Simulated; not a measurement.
# Nb2O8La2, r2SCAN: a self-consistent calculation at fixed positions

Program: an electronic-structure code (development build), plane waves with its own PAW datasets. The cell is strained, with displaced atoms. It was generated, and needn't be a real material.

## Input

Lengths are in Å, energies in eV and positions fractional. Keys for the starting density, mixing and convergence are left out.

```yaml
crystal:
  lattice:
    - [-0.046663, 5.62206, -0.047852]
    - [5.294947, -0.046663, 0.05947]
    - [2.559904, 2.839387, -6.052176]
  atoms:
    - { symbol: Nb, position: [0.001164, 0.010959, 0.984201] }
    - { symbol: Nb, position: [0.745367, 0.246896, 0.472643] }
    - { symbol: O, position: [0.234817, 0.319525, 0.838955] }
    - { symbol: O, position: [0.058433, 0.175703, 0.338314] }
    - { symbol: O, position: [0.930184, 0.832609, 0.827733] }
    - { symbol: O, position: [0.593531, 0.492821, 0.337893] }
    - { symbol: O, position: [0.518604, 0.905976, 0.659873] }
    - { symbol: O, position: [0.665506, 0.070998, 0.187808] }
    - { symbol: O, position: [0.81684, 0.382733, 0.68568] }
    - { symbol: O, position: [0.148879, 0.752183, 0.18294] }
    - { symbol: La, position: [0.480843, 0.465524, 0.005374] }
    - { symbol: La, position: [0.252188, 0.740522, 0.49665] }
kpoints:
  mp_grid: { grid: [4, 4, 3], shift: [0.5, 0.5, 0.5] }
magnetization:
  spin_polarized: false
scf:
  occupations: { method: fermi_dirac }
  lower_state_search: "off"
hamiltonian:
  pseudopotentials: { kind: paw }
  xc: r2scan
basis:
  ecutwfc: 500
```

## Result

- Free energy: -26223.8520 eV per cell, -2185.3210 eV per atom (its zero depends on the PAW datasets)
- Energy extrapolated to zero smearing: -26223.8520 eV per cell
- Valence electrons: 96
- k-points at the start of the run: 24
- Spin: not polarised

Electrons near each atom are the smooth valence density's integral over a sphere (radii in Å: Nb 1.40, O 0.95, La 1.40). The spheres may overlap, only waves up to 11 Å⁻¹ are summed, and the values aren't ionic charges.

| Atom | Electrons |
|---|---|
| Nb 1 | 12.15 |
| Nb 2 | 12.50 |
| O 3 | 5.85 |
| O 4 | 5.85 |
| O 5 | 5.76 |
| O 6 | 5.83 |
| O 7 | 5.74 |
| O 8 | 5.72 |
| O 9 | 5.67 |
| O 10 | 5.66 |
| La 11 | 8.06 |
| La 12 | 8.08 |

Long-wave Fourier components of the smooth valence density, as the integral over the cell of the density times exp(-iG·r), in electrons:

| h k l | d, Å | Re | Im |
|---|---|---|---|
| 0 0 1 | 6.056 | -1.05 | -1.43 |
| 1 0 1 | 5.131 | 7.66 | -5.41 |
| 1 0 0 | 5.066 | 5.55 | 5.63 |
| 0 1 0 | 4.889 | 5.37 | -7.51 |
| 0 1 1 | 4.812 | 3.41 | 3.34 |
| 1 -1 0 | 3.886 | -0.53 | 1.39 |
| 1 1 1 | 3.822 | -0.23 | -0.25 |
| 1 -1 1 | 3.312 | 24.0 | 0.97 |
| 1 0 2 | 3.305 | 3.14 | 7.11 |
| 1 0 -1 | 3.253 | 7.01 | -9.39 |
| 0 1 -1 | 3.244 | 6.89 | 4.55 |
| 1 1 0 | 3.238 | 24.2 | 1.46 |
| 1 -1 -1 | 3.231 | 24.1 | -4.09 |
| 1 1 2 | 3.226 | 21.8 | 4.40 |

This state isn't known to be the ground state.
